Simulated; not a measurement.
# LaGeS4Li2, r2SCAN: a self-consistent calculation at fixed positions

Program: an electronic-structure code (development build), plane waves with its own PAW datasets. The cell is a known structure type with other elements put in, then strained and with its atoms displaced. It was generated, and needn't be a real material.

## Input

Lengths are in Å, energies in eV and positions fractional. Keys for the starting density, mixing and convergence are left out.

```yaml
crystal:
  lattice:
    - [-3.251149, 3.214181, 3.706134]
    - [3.271323, -3.277367, 3.777023]
    - [3.197273, 3.223491, -3.759867]
  atoms:
    - { symbol: La, position: [0.009595, 0.012511, 0.039044] }
    - { symbol: Ge, position: [0.502979, 0.470057, 0.996597] }
    - { symbol: S, position: [0.460975, 0.459805, 0.620462] }
    - { symbol: S, position: [0.525574, 0.127468, 0.001143] }
    - { symbol: S, position: [0.880138, 0.888602, 0.394468] }
    - { symbol: S, position: [0.11751, 0.539433, 0.968956] }
    - { symbol: Li, position: [0.742375, 0.23763, 0.496253] }
    - { symbol: Li, position: [0.229043, 0.734174, 0.47238] }
kpoints:
  mp_grid: { grid: [4, 4, 4], shift: [0.0, 0.0, 0.0] }
magnetization:
  spin_polarized: false
scf:
  occupations: { method: fermi_dirac }
  lower_state_search: "off"
hamiltonian:
  pseudopotentials: { kind: paw }
  xc: r2scan
total_charge: -1
basis:
  ecutwfc: 500
```

## Result

- Free energy: -14601.9358 eV per cell, -1825.2420 eV per atom (its zero depends on the PAW datasets)
- Energy extrapolated to zero smearing: -14601.8883 eV per cell
- Valence electrons: 56
- k-points at the start of the run: 36
- Spin: not polarised

Electrons near each atom are the smooth valence density's integral over a sphere (radii in Å: La 1.40, Ge 1.40, S 1.32, Li 1.40). The spheres may overlap, only waves up to 11 Å⁻¹ are summed, and the values aren't ionic charges.

| Atom | Electrons |
|---|---|
| La 1 | 8.30 |
| Ge 2 | 13.65 |
| S 3 | 5.63 |
| S 4 | 5.64 |
| S 5 | 5.51 |
| S 6 | 5.49 |
| Li 7 | 3.14 |
| Li 8 | 2.90 |

Long-wave Fourier components of the smooth valence density, as its integral over the cell times exp(-iG·r), in electrons:

| h k l | d, Å | Re | Im |
|---|---|---|---|
| 0 1 -1 | 4.920 | -7.96 | 1.71 |
| 0 1 0 | 4.906 | -6.69 | -3.10 |
| 1 0 -1 | 4.881 | -8.43 | 2.22 |
| 1 0 0 | 4.840 | -6.62 | -0.52 |
| 1 -1 0 | 4.601 | 14.9 | -2.59 |
| 0 0 1 | 4.525 | 15.5 | -0.79 |
| 1 1 -1 | 3.741 | 4.66 | 2.19 |
| 1 -1 -1 | 3.234 | 8.43 | -1.60 |
| 1 -1 1 | 3.218 | 8.18 | -3.33 |
| 0 2 -1 | 2.925 | 15.6 | -4.51 |
| 1 1 -2 | 2.895 | 16.0 | 9.65 |
| 2 0 -1 | 2.881 | 16.5 | -7.27 |
| 1 1 0 | 2.872 | 16.2 | 9.51 |
| 1 -2 0 | 2.723 | -3.62 | 0.24 |

This state isn't known to be the ground state.
